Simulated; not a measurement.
# Cl6Dy2, PBE: a self-consistent calculation at fixed positions

Program: an electronic-structure code (development build), plane waves with its own PAW datasets. The cell matches entry 1534986 of the Crystallography Open Database, at 1.045 times its volume per atom.

## Input

Lengths are in Å, energies in eV and positions fractional. Keys for the starting density, mixing and convergence are left out.

```yaml
crystal:
  lattice:
    - [3.872871, 0.0, 0.0]
    - [1.936435, -5.995541, 0.0]
    - [0.0, 0.0, -8.633782]
  atoms:
    - { symbol: Cl, position: [0.5864, 0.8272, 0.75] }
    - { symbol: Cl, position: [0.4136, 0.1728, 0.25] }
    - { symbol: Cl, position: [0.1479, 0.7042, 0.4335] }
    - { symbol: Cl, position: [0.8521, 0.2958, 0.9335] }
    - { symbol: Cl, position: [0.8521, 0.2958, 0.5665] }
    - { symbol: Cl, position: [0.1479, 0.7042, 0.0665] }
    - { symbol: Dy, position: [0.2432, 0.5136, 0.75] }
    - { symbol: Dy, position: [0.7568, 0.4864, 0.25] }
kpoints:
  mp_grid: { grid: [5, 3, 2], shift: [0.5, 0.0, 0.0] }
magnetization:
  spin_polarized: false
scf:
  occupations: { method: fermi_dirac }
  lower_state_search: "off"
hamiltonian:
  pseudopotentials: { kind: paw }
  xc: pbe
basis:
  ecutwfc: 420
```

## Result

- Free energy: -27696.6949 eV per cell, -3462.0869 eV per atom (its zero depends on the PAW datasets)
- Energy extrapolated to zero smearing: -27695.8585 eV per cell
- Valence electrons: 82
- k-points at the start of the run: 16
- Spin: not polarised

Electrons near each atom are the smooth valence density's integral over a sphere (radii in Å: Cl 1.28, Dy 1.40). The spheres may overlap, only waves up to 11 Å⁻¹ are summed, and the values aren't ionic charges.

| Atom | Electrons |
|---|---|
| Cl 1 | 6.21 |
| Cl 2 | 6.21 |
| Cl 3 | 6.21 |
| Cl 4 | 6.21 |
| Cl 5 | 6.21 |
| Cl 6 | 6.21 |
| Dy 7 | 17.70 |
| Dy 8 | 17.70 |

Long-wave Fourier components of the smooth valence density, as its integral over the cell times exp(-iG·r), in electrons:

| h k l | d, Å | Re | Im |
|---|---|---|---|
| 0 1 0 | 5.995 | -35.4 | 0.00 |
| 0 1 1 | 4.925 | -3.99 | 0.00 |
| 0 1 -1 | 4.925 | 3.99 | 0.00 |
| 0 0 2 | 4.317 | -27.2 | 0.00 |
| 1 0 0 | 3.685 | 4.24 | 0.00 |
| 1 1 0 | 3.685 | 4.24 | 0.00 |
| 0 1 2 | 3.503 | 20.5 | 0.00 |
| 0 1 -2 | 3.503 | 20.5 | 0.00 |
| 1 0 1 | 3.389 | 17.4 | 0.00 |
| 1 0 -1 | 3.389 | -17.4 | 0.00 |
| 1 1 1 | 3.389 | -17.4 | 0.00 |
| 1 1 -1 | 3.389 | 17.4 | 0.00 |
| 0 2 0 | 2.998 | 9.26 | 0.00 |
| 0 2 1 | 2.832 | -4.04 | 0.00 |

This state isn't known to be the ground state.
